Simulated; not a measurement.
# OAg2I4, Hartree-Fock: a self-consistent calculation at fixed positions

Program: an electronic-structure code (development build), plane waves with its own PAW datasets. The cell is a known structure type with other elements put in, at an estimated volume. It was generated, and needn't be a real material.

## Input

Lengths are in Å, energies in eV and positions fractional. Keys for the starting density, mixing and convergence are left out.

```yaml
crystal:
  lattice:
    - [6.197252, 0.0, 0.0]
    - [0.0, 6.197252, 0.0]
    - [0.0, 0.0, 6.197252]
  atoms:
    - { symbol: O, position: [0.0, 0.0, 0.0] }
    - { symbol: Ag, position: [0.0, 0.5, 0.5] }
    - { symbol: Ag, position: [0.5, 0.0, 0.5] }
    - { symbol: I, position: [0.27, 0.27, 0.225] }
    - { symbol: I, position: [0.27, 0.73, 0.775] }
    - { symbol: I, position: [0.73, 0.73, 0.225] }
    - { symbol: I, position: [0.73, 0.27, 0.775] }
kpoints:
  mp_grid: { grid: [2, 2, 2], shift: [0, 0, 0] }
magnetization:
  spin_polarized: false
scf:
  occupations: { method: cold, width: 0.028 }
hamiltonian:
  pseudopotentials: { kind: paw }
  xc: hf
basis:
  ecutwfc: 420
```

## Result

The hybrid ran on the mesh above. Its free energy and density were then corrected to a 3×3×3 mesh, by adding the change that a PBE run showed between the two meshes.

- Free energy: -45418.5144 eV per cell, -6488.3592 eV per atom (its zero depends on the PAW datasets)
- Valence electrons: 112
- k-points at the start of the run: 6
- Spin: not polarised

Electrons near each atom are the smooth valence density's integral over a sphere (radii in Å: O 0.95, Ag 1.40, I 1.40). The spheres may overlap, only waves up to 11 Å⁻¹ are summed, and the values aren't ionic charges.

| Atom | Electrons |
|---|---|
| O 1 | 5.19 |
| Ag 2 | 18.06 |
| Ag 3 | 18.06 |
| I 4 | 14.98 |
| I 5 | 14.98 |
| I 6 | 14.98 |
| I 7 | 14.98 |

Long-wave Fourier components of the smooth valence density, as its integral over the cell times exp(-iG·r), in electrons:

| h k l | d, Å | Re | Im |
|---|---|---|---|
| 0 0 1 | 6.197 | -19.2 | 0.00 |
| 0 1 0 | 6.197 | -1.75 | 0.00 |
| 1 0 0 | 6.197 | -1.75 | 0.00 |
| 0 1 1 | 4.382 | 4.01 | 0.00 |
| 0 1 -1 | 4.382 | 4.01 | 0.00 |
| 1 0 1 | 4.382 | 4.01 | 0.00 |
| 1 0 -1 | 4.382 | 4.01 | 0.00 |
| 1 1 0 | 4.382 | -25.0 | 0.00 |
| 1 -1 0 | 4.382 | -25.0 | 0.00 |
| 1 1 1 | 3.578 | 33.2 | 44.7 |
| 1 1 -1 | 3.578 | 33.2 | -44.7 |
| 1 -1 1 | 3.578 | 33.2 | -44.7 |
| 1 -1 -1 | 3.578 | 33.2 | 44.7 |
| 0 0 2 | 3.099 | -8.87 | 0.00 |

This state isn't known to be the ground state.
